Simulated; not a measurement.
# S8TlBe5, a composed functional: a self-consistent calculation at fixed positions

Program: an electronic-structure code (development build), plane waves with its own PAW datasets. The cell is a known structure type with other elements put in, then strained and with its atoms displaced. It was generated, and needn't be a real material.

## Input

Lengths are in Å, energies in eV and positions fractional. Keys for the starting density, mixing and convergence are left out.

```yaml
crystal:
  lattice:
    - [-0.109667, 3.389524, 0.039482]
    - [8.435925, -1.978064, 0.053017]
    - [2.001129, -0.165675, -7.857086]
  atoms:
    - { symbol: S, position: [0.301691, 0.491705, 0.869604] }
    - { symbol: S, position: [0.808025, 0.533467, 0.144945] }
    - { symbol: Tl, position: [0.467101, 0.986196, 0.484115] }
    - { symbol: S, position: [0.181288, 0.338271, 0.511876] }
    - { symbol: S, position: [0.842664, 0.651927, 0.498196] }
    - { symbol: S, position: [0.078036, 0.167448, 0.178458] }
    - { symbol: S, position: [0.949685, 0.833549, 0.799657] }
    - { symbol: S, position: [0.559102, 0.176885, 0.856059] }
    - { symbol: S, position: [0.375061, 0.836199, 0.175311] }
    - { symbol: Be, position: [0.274539, 0.568263, 0.338184] }
    - { symbol: Be, position: [0.70835, 0.405242, 0.643293] }
    - { symbol: Be, position: [0.354468, 0.714637, 0.961284] }
    - { symbol: Be, position: [0.567655, 0.325874, 0.995159] }
    - { symbol: Be, position: [0.036397, 0.017829, 0.024688] }
kpoints:
  mp_grid: { grid: [6, 3, 3], shift: [0.0, 0.5, 0.0] }
magnetization:
  spin_polarized: false
scf:
  occupations: { method: gaussian, width: 0.1171 }
  lower_state_search: "off"
hamiltonian:
  pseudopotentials: { kind: paw }
  xc: { exchange: r2scan, correlation: pbesol }
basis:
  ecutwfc: 500
```

## Result

- Free energy: -19213.9563 eV per cell, -1372.4254 eV per atom (its zero depends on the PAW datasets)
- Energy extrapolated to zero smearing: -19213.9236 eV per cell
- Valence electrons: 71
- k-points at the start of the run: 28
- Spin: not polarised

Electrons near each atom are the smooth valence density's integral over a sphere (radii in Å: S 1.32, Tl 1.40, Be 1.31). The spheres may overlap, only waves up to 11 Å⁻¹ are summed, and the values aren't ionic charges.

| Atom | Electrons |
|---|---|
| S 1 | 5.40 |
| S 2 | 5.30 |
| Tl 3 | 11.13 |
| S 4 | 5.45 |
| S 5 | 5.29 |
| S 6 | 5.36 |
| S 7 | 5.27 |
| S 8 | 5.50 |
| S 9 | 5.34 |
| Be 10 | 2.04 |
| Be 11 | 2.15 |
| Be 12 | 2.05 |
| Be 13 | 2.64 |
| Be 14 | 2.04 |

Long-wave Fourier components of the smooth valence density, as its integral over the cell times exp(-iG·r), in electrons:

| h k l | d, Å | Re | Im |
|---|---|---|---|
| 0 1 0 | 8.130 | 3.28 | 1.11 |
| 0 0 1 | 7.872 | -2.75 | -1.33 |
| 0 1 1 | 6.474 | -3.88 | -3.20 |
| 0 1 -1 | 5.085 | -6.51 | -0.02 |
| 0 2 0 | 4.065 | 5.42 | 0.91 |
| 0 2 1 | 4.021 | -9.27 | -4.67 |
| 0 0 2 | 3.936 | 8.31 | 1.38 |
| 0 1 2 | 3.926 | 2.49 | -0.42 |
| 1 -1 0 | 3.351 | -4.56 | -3.38 |
| 0 2 -1 | 3.306 | -2.36 | -0.84 |
| 1 0 0 | 3.274 | -4.41 | -3.85 |
| 0 1 -2 | 3.253 | 1.48 | -2.13 |
| 0 2 2 | 3.237 | 7.45 | 1.35 |
| 1 -1 -1 | 3.168 | 3.00 | -2.24 |

This state isn't known to be the ground state.
